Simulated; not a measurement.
# Pd2Br4O4H8, RPBE: a self-consistent calculation at fixed positions

Program: an electronic-structure code (development build), plane waves with its own PAW datasets. The cell is a slab in vacuum. It was generated, and needn't be a real material.

## Input

Lengths are in Å, energies in eV and positions fractional. Keys for the starting density, mixing and convergence are left out.

```yaml
crystal:
  lattice:
    - [5.843314, 0.0, 0.0]
    - [-0.362205, 7.215682, 0.0]
    - [0.0, 0.0, 17.073995]
  atoms:
    - { symbol: Pd, position: [0.040027, 0.149678, 0.090855] }
    - { symbol: Pd, position: [0.151513, 0.452449, 0.268064] }
    - { symbol: Br, position: [0.310599, 0.480423, 0.125309] }
    - { symbol: Br, position: [0.355121, 0.745659, 0.303745] }
    - { symbol: Br, position: [0.760917, 0.848542, 0.049474] }
    - { symbol: Br, position: [0.878732, 0.187564, 0.223992] }
    - { symbol: O, position: [0.284556, 0.993233, 0.12601] }
    - { symbol: O, position: [0.370833, 0.307033, 0.307902] }
    - { symbol: O, position: [0.780023, 0.323655, 0.055378] }
    - { symbol: O, position: [0.862344, 0.630731, 0.219728] }
    - { symbol: H, position: [0.487762, 0.006448, 0.116325] }
    - { symbol: H, position: [0.531762, 0.327903, 0.292203] }
    - { symbol: H, position: [0.308055, 0.892783, 0.157952] }
    - { symbol: H, position: [0.356357, 0.181926, 0.338032] }
    - { symbol: H, position: [0.621284, 0.294913, 0.057625] }
    - { symbol: H, position: [0.712284, 0.629144, 0.23267] }
    - { symbol: H, position: [0.808811, 0.429722, 0.012115] }
    - { symbol: H, position: [0.908254, 0.758023, 0.194985] }
kpoints:
  mp_grid: { grid: [3, 3, 1], shift: [0.0, 0.5, 0.0] }
magnetization:
  spin_polarized: false
scf:
  occupations: { method: cold, width: 0.041 }
  lower_state_search: "off"
hamiltonian:
  pseudopotentials: { kind: paw }
  xc: rpbe
basis:
  ecutwfc: 420
```

## Result

- Free energy: -27521.9841 eV per cell, -1528.9991 eV per atom (its zero depends on the PAW datasets)
- Energy extrapolated to zero smearing: -27521.9838 eV per cell
- Valence electrons: 96
- k-points at the start of the run: 5
- Spin: not polarised

Electrons near each atom are the smooth valence density's integral over a sphere (radii in Å: Pd 1.40, Br 1.40, O 0.95, H 0.66). The spheres may overlap, only waves up to 11 Å⁻¹ are summed, and the values aren't ionic charges.

| Atom | Electrons |
|---|---|
| Pd 1 | 17.25 |
| Pd 2 | 17.51 |
| Br 3 | 6.06 |
| Br 4 | 6.09 |
| Br 5 | 5.99 |
| Br 6 | 6.14 |
| O 7 | 5.93 |
| O 8 | 6.03 |
| O 9 | 5.94 |
| O 10 | 5.99 |
| H 11 | 0.63 |
| H 12 | 1.00 |
| H 13 | 1.17 |
| H 14 | 0.86 |
| H 15 | 1.11 |
| H 16 | 1.23 |
| H 17 | 0.80 |
| H 18 | 0.88 |

Long-wave Fourier components of the smooth valence density, as its integral over the cell times exp(-iG·r), in electrons:

| h k l | d, Å | Re | Im |
|---|---|---|---|
| 0 0 1 | 17.074 | 34.7 | -70.4 |
| 0 0 2 | 8.537 | -21.9 | -29.4 |
| 0 1 0 | 7.216 | -9.21 | -20.0 |
| 0 1 1 | 6.646 | -1.97 | 2.42 |
| 0 1 -1 | 6.646 | 23.8 | -24.6 |
| 1 0 0 | 5.836 | 20.9 | -15.5 |
| 0 0 3 | 5.691 | 5.42 | -2.83 |
| 1 0 1 | 5.522 | -4.01 | -7.91 |
| 1 0 -1 | 5.522 | 32.3 | 21.0 |
| 0 1 2 | 5.511 | 11.5 | -15.0 |
| 0 1 -2 | 5.511 | 31.9 | 11.9 |
| 1 0 2 | 4.818 | 1.49 | 2.15 |
| 1 0 -2 | 4.818 | -6.53 | 33.4 |
| 1 -1 0 | 4.653 | 6.20 | 20.2 |

This state isn't known to be the ground state.
